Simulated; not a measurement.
# Re4N8, PBE: a self-consistent calculation at fixed positions

Program: an electronic-structure code (development build), plane waves with its own PAW datasets. The cell is strained, with displaced atoms. It was generated, and needn't be a real material.

## Input

Lengths are in Å, energies in eV and positions fractional. Keys for the starting density, mixing and convergence are left out.

```yaml
crystal:
  lattice:
    - [3.67594, 0.040853, 0.027832]
    - [0.072198, 6.59259, -0.027271]
    - [-1.801751, -0.040015, 4.67766]
  atoms:
    - { symbol: Re, position: [0.343349, 0.336039, 0.191829] }
    - { symbol: Re, position: [0.65606, 0.828164, 0.299756] }
    - { symbol: Re, position: [0.637107, 0.660861, 0.781765] }
    - { symbol: Re, position: [0.318191, 0.174359, 0.686993] }
    - { symbol: "N", position: [0.20623, 0.034515, 0.019479] }
    - { symbol: "N", position: [0.800137, 0.528326, 0.462442] }
    - { symbol: "N", position: [0.808423, 0.95841, 0.956213] }
    - { symbol: "N", position: [0.202789, 0.453954, 0.514479] }
    - { symbol: "N", position: [0.264894, 0.646931, 0.039506] }
    - { symbol: "N", position: [0.732654, 0.137609, 0.468739] }
    - { symbol: "N", position: [0.734807, 0.357622, 0.972242] }
    - { symbol: "N", position: [0.255623, 0.855093, 0.529791] }
kpoints:
  mp_grid: { grid: [5, 3, 4], shift: [0.5, 0.5, 0.0] }
magnetization:
  spin_polarized: false
scf:
  occupations: { method: fermi_dirac }
  lower_state_search: "off"
hamiltonian:
  pseudopotentials: { kind: paw }
  xc: pbe
basis:
  ecutwfc: 420
```

## Result

- Free energy: -46541.0716 eV per cell, -3878.4226 eV per atom (its zero depends on the PAW datasets)
- Energy extrapolated to zero smearing: -46541.0613 eV per cell
- Valence electrons: 100
- k-points at the start of the run: 31
- Spin: not polarised

Electrons near each atom are the smooth valence density's integral over a sphere (radii in Å: Re 1.40, N 1.02). The spheres may overlap, only waves up to 11 Å⁻¹ are summed, and the values aren't ionic charges.

| Atom | Electrons |
|---|---|
| Re 1 | 14.18 |
| Re 2 | 14.07 |
| Re 3 | 14.07 |
| Re 4 | 14.11 |
| N 5 | 5.09 |
| N 6 | 5.13 |
| N 7 | 5.01 |
| N 8 | 5.23 |
| N 9 | 4.97 |
| N 10 | 4.98 |
| N 11 | 4.97 |
| N 12 | 5.00 |

Long-wave Fourier components of the smooth valence density, as the integral over the cell of the density times exp(-iG·r), in electrons:

| h k l | d, Å | Re | Im |
|---|---|---|---|
| 0 1 0 | 6.591 | -1.36 | -0.31 |
| 0 0 1 | 4.691 | -1.64 | -0.12 |
| 0 1 -1 | 3.837 | -1.35 | -0.76 |
| 0 1 1 | 3.807 | -0.72 | 0.33 |
| 1 0 0 | 3.440 | -17.0 | -1.55 |
| 1 0 -1 | 3.404 | -0.66 | -0.87 |
| 0 2 0 | 3.296 | -9.01 | 0.96 |
| 1 1 0 | 3.072 | -14.9 | -1.59 |
| 1 1 -1 | 3.054 | -5.09 | -0.09 |
| 1 -1 0 | 3.028 | 17.9 | 1.28 |
| 1 -1 -1 | 2.996 | -4.91 | -2.05 |
| 0 2 -1 | 2.708 | -19.3 | 1.11 |
| 0 2 1 | 2.686 | 20.6 | 1.11 |
| 1 2 0 | 2.401 | 9.59 | 1.56 |

This state isn't known to be the ground state.
